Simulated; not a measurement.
# TaSi2K2, a composed functional: a self-consistent calculation at fixed positions

Program: an electronic-structure code (development build), plane waves with its own PAW datasets. The cell is a known structure type with other elements put in, at an estimated volume. It was generated, and needn't be a real material.

## Input

Lengths are in Å, energies in eV and positions fractional. Keys for the starting density, mixing and convergence are left out.

```yaml
crystal:
  lattice:
    - [0.0, 4.553875, 0.0]
    - [4.553875, 0.0, 0.0]
    - [2.276938, 2.276938, -5.649309]
  atoms:
    - { symbol: Ta, position: [0.0, 0.0, 0.0] }
    - { symbol: Si, position: [0.3739, 0.3739, 0.2522] }
    - { symbol: Si, position: [0.6261, 0.6261, 0.7478] }
    - { symbol: K, position: [0.75, 0.25, 0.5] }
    - { symbol: K, position: [0.25, 0.75, 0.5] }
kpoints:
  mp_grid: { grid: [3, 3, 2], shift: [0, 0, 0] }
magnetization:
  spin_polarized: false
scf:
  occupations: { method: fermi_dirac }
hamiltonian:
  pseudopotentials: { kind: paw }
  xc: { exchange: pbe, correlation: pbe, exx: { coeff: 0.187 } }
basis:
  ecutwfc: 420
```

## Result

The hybrid ran on the mesh above. Its free energy and density were then corrected to a 4×4×3 mesh, by adding the change that a PBE run showed between the two meshes.

- Free energy: -14269.4516 eV per cell, -2853.8903 eV per atom (its zero depends on the PAW datasets)
- Valence electrons: 39
- k-points at the start of the run: 8
- Spin: not polarised

Electrons near each atom are the smooth valence density's integral over a sphere (radii in Å: Ta 1.40, Si 1.40, K 1.40). The spheres may overlap, only waves up to 11 Å⁻¹ are summed, and the values aren't ionic charges.

| Atom | Electrons |
|---|---|
| Ta 1 | 10.55 |
| Si 2 | 3.04 |
| Si 3 | 3.04 |
| K 4 | 8.19 |
| K 5 | 8.19 |

Long-wave Fourier components of the smooth valence density, as its integral over the cell times exp(-iG·r), in electrons:

| h k l | d, Å | Re | Im |
|---|---|---|---|
| 0 0 1 | 5.649 | -4.44 | 0.00 |
| 0 1 0 | 4.224 | 5.83 | 0.00 |
| 0 1 1 | 4.224 | 5.81 | 0.00 |
| 1 0 0 | 4.224 | 5.83 | 0.00 |
| 1 0 1 | 4.224 | 5.81 | 0.00 |
| 1 -1 0 | 3.220 | -1.28 | 0.00 |
| 1 1 1 | 3.220 | -1.26 | 0.00 |
| 0 1 -1 | 2.902 | 7.44 | 0.00 |
| 1 0 2 | 2.902 | 7.45 | 0.00 |
| 0 1 2 | 2.902 | 7.45 | 0.00 |
| 1 0 -1 | 2.902 | 7.44 | 0.00 |
| 0 0 2 | 2.825 | 13.5 | 0.00 |
| 1 -1 1 | 2.797 | 15.1 | 0.00 |
| 1 -1 -1 | 2.797 | 15.1 | 0.00 |

This state isn't known to be the ground state.
